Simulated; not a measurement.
# S4Cr2Na2, BLYP: a self-consistent calculation at fixed positions

Program: an electronic-structure code (development build), plane waves with its own PAW datasets. The cell is a known structure type with other elements put in, then strained and with its atoms displaced. It was generated, and needn't be a real material.

## Input

Lengths are in Å, energies in eV and positions fractional. Keys for the starting density, mixing and convergence are left out.

```yaml
crystal:
  lattice:
    - [1.670423, 2.827812, 0.016489]
    - [-1.689255, 2.838685, 0.003345]
    - [0.0567, 0.049399, 14.103992]
  atoms:
    - { symbol: S, position: [0.256203, 0.315037, 0.126178] }
    - { symbol: S, position: [0.638276, 0.704625, 0.652213] }
    - { symbol: S, position: [0.361336, 0.304498, 0.361464] }
    - { symbol: S, position: [0.663081, 0.641781, 0.862885] }
    - { symbol: Cr, position: [0.961319, 0.964839, 0.256385] }
    - { symbol: Cr, position: [0.008857, 0.065198, 0.725042] }
    - { symbol: Na, position: [0.95863, 0.972464, 0.012152] }
    - { symbol: Na, position: [0.070003, 0.995081, 0.483235] }
kpoints:
  mp_grid: { grid: [6, 6, 2], shift: [0.0, 0.5, 0.5] }
magnetization:
  spin_polarized: false
scf:
  occupations: { method: fermi_dirac }
  lower_state_search: "off"
hamiltonian:
  pseudopotentials: { kind: paw }
  xc: blyp
basis:
  ecutwfc: 420
```

## Result

- Free energy: -13377.2419 eV per cell, -1672.1552 eV per atom (its zero depends on the PAW datasets)
- Energy extrapolated to zero smearing: -13377.0803 eV per cell
- Valence electrons: 70
- k-points at the start of the run: 36
- Spin: not polarised

Electrons near each atom are the smooth valence density's integral over a sphere (radii in Å: S 1.32, Cr 1.40, Na 1.40). The spheres may overlap, only waves up to 11 Å⁻¹ are summed, and the values aren't ionic charges.

| Atom | Electrons |
|---|---|
| S 1 | 5.35 |
| S 2 | 5.79 |
| S 3 | 5.52 |
| S 4 | 5.20 |
| Cr 5 | 13.23 |
| Cr 6 | 13.82 |
| Na 7 | 8.59 |
| Na 8 | 8.49 |

Long-wave Fourier components of the smooth valence density, as the integral over the cell of the density times exp(-iG·r), in electrons:

| h k l | d, Å | Re | Im |
|---|---|---|---|
| 0 0 1 | 14.103 | -1.86 | -1.18 |
| 0 0 2 | 7.052 | -12.1 | -2.28 |
| 0 0 3 | 4.701 | 8.00 | -4.73 |
| 0 0 4 | 3.526 | 19.1 | 5.27 |
| 0 1 0 | 2.898 | 26.3 | -0.66 |
| 1 0 0 | 2.881 | 25.7 | 0.19 |
| 0 1 -1 | 2.841 | -1.52 | 3.37 |
| 0 1 1 | 2.837 | -3.49 | -0.96 |
| 1 1 0 | 2.833 | 22.5 | -1.03 |
| 1 0 1 | 2.829 | -3.96 | 2.33 |
| 0 0 5 | 2.821 | -9.68 | -8.73 |
| 1 0 -1 | 2.817 | 3.29 | 6.06 |
| 1 1 1 | 2.781 | 11.2 | 4.48 |
| 1 1 -1 | 2.774 | -15.4 | 5.25 |

This state isn't known to be the ground state. Spin polarisation was switched off, and a magnetic state may lie much lower.
